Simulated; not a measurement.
# Na2Cr2S4, r2SCAN: a self-consistent calculation at fixed positions

Program: an electronic-structure code (development build), plane waves with its own PAW datasets. The cell matches entry 9012108 of the Crystallography Open Database, at 1.022 times its volume per atom.

## Input

Lengths are in Å, energies in eV and positions fractional. Keys for the starting density, mixing and convergence are left out.

```yaml
crystal:
  lattice:
    - [1.79128758, -1.03420274, 13.00611492]
    - [-1.79128758, 1.03420274, 6.50305746]
    - [1.79128758, 3.10260821, 0.0]
  atoms:
    - { symbol: Na, position: [0.0, 0.5, 0.5] }
    - { symbol: Na, position: [0.5, 0.5, 0.0] }
    - { symbol: Cr, position: [0.0, 0.0, 0.0] }
    - { symbol: Cr, position: [0.5, 0.0, 0.5] }
    - { symbol: S, position: [0.2667, 0.2667, 0.0] }
    - { symbol: S, position: [0.7667, 0.2667, 0.5] }
    - { symbol: S, position: [0.2333, 0.7333, 0.5] }
    - { symbol: S, position: [0.7333, 0.7333, 0.0] }
kpoints:
  mp_grid: { grid: [3, 6, 5], shift: [0.5, 0.5, 0.5] }
magnetization:
  spin_polarized: true
scf:
  occupations: { method: gaussian, width: 0.0219 }
hamiltonian:
  pseudopotentials: { kind: paw }
  xc: r2scan
basis:
  ecutwfc: 500
```

## Result

- Free energy: -13376.0742 eV per cell, -1672.0093 eV per atom (its zero depends on the PAW datasets)
- Energy extrapolated to zero smearing: -13376.0742 eV per cell
- Valence electrons: 70
- k-points at the start of the run: 27
- Spin: collinear
- Total spin moment of the cell: about 6.0 μB

Electrons near each atom are the smooth valence density's integral over a sphere (radii in Å: Na 1.40, Cr 1.40, S 1.32). The spheres may overlap, only waves up to 11 Å⁻¹ are summed, and the values aren't ionic charges. The spin moments are the program's own, from other spheres that don't overlap.

| Atom | Electrons | Spin moment, μB |
|---|---|---|
| Na 1 | 8.30 | 0.00 |
| Na 2 | 8.30 | 0.00 |
| Cr 3 | 13.27 | 2.83 |
| Cr 4 | 13.27 | 2.83 |
| S 5 | 5.45 | -0.06 |
| S 6 | 5.45 | -0.06 |
| S 7 | 5.45 | -0.06 |
| S 8 | 5.45 | -0.06 |

Long-wave Fourier components of the smooth valence density, as its integral over the cell times exp(-iG·r), in electrons:

| h k l | d, Å | Re | Im |
|---|---|---|---|
| 2 1 0 | 6.503 | 15.1 | 0.00 |
| 4 2 0 | 3.252 | 23.4 | 0.00 |
| 1 0 1 | 3.064 | 4.32 | 0.00 |
| 1 0 -1 | 3.064 | 4.32 | 0.00 |
| 0 1 0 | 3.064 | 4.33 | 0.00 |
| 1 1 -1 | 2.957 | 21.5 | 0.00 |
| 1 1 1 | 2.957 | 21.5 | 0.00 |
| 2 0 0 | 2.957 | 21.5 | 0.00 |
| 3 1 1 | 2.618 | 36.8 | 0.00 |
| 3 1 -1 | 2.618 | 36.8 | 0.00 |
| 2 2 0 | 2.618 | 36.8 | 0.00 |
| 3 2 1 | 2.428 | 0.56 | 0.00 |
| 3 2 -1 | 2.428 | 0.56 | 0.00 |
| 4 1 0 | 2.428 | 0.56 | 0.00 |

This state isn't known to be the ground state.
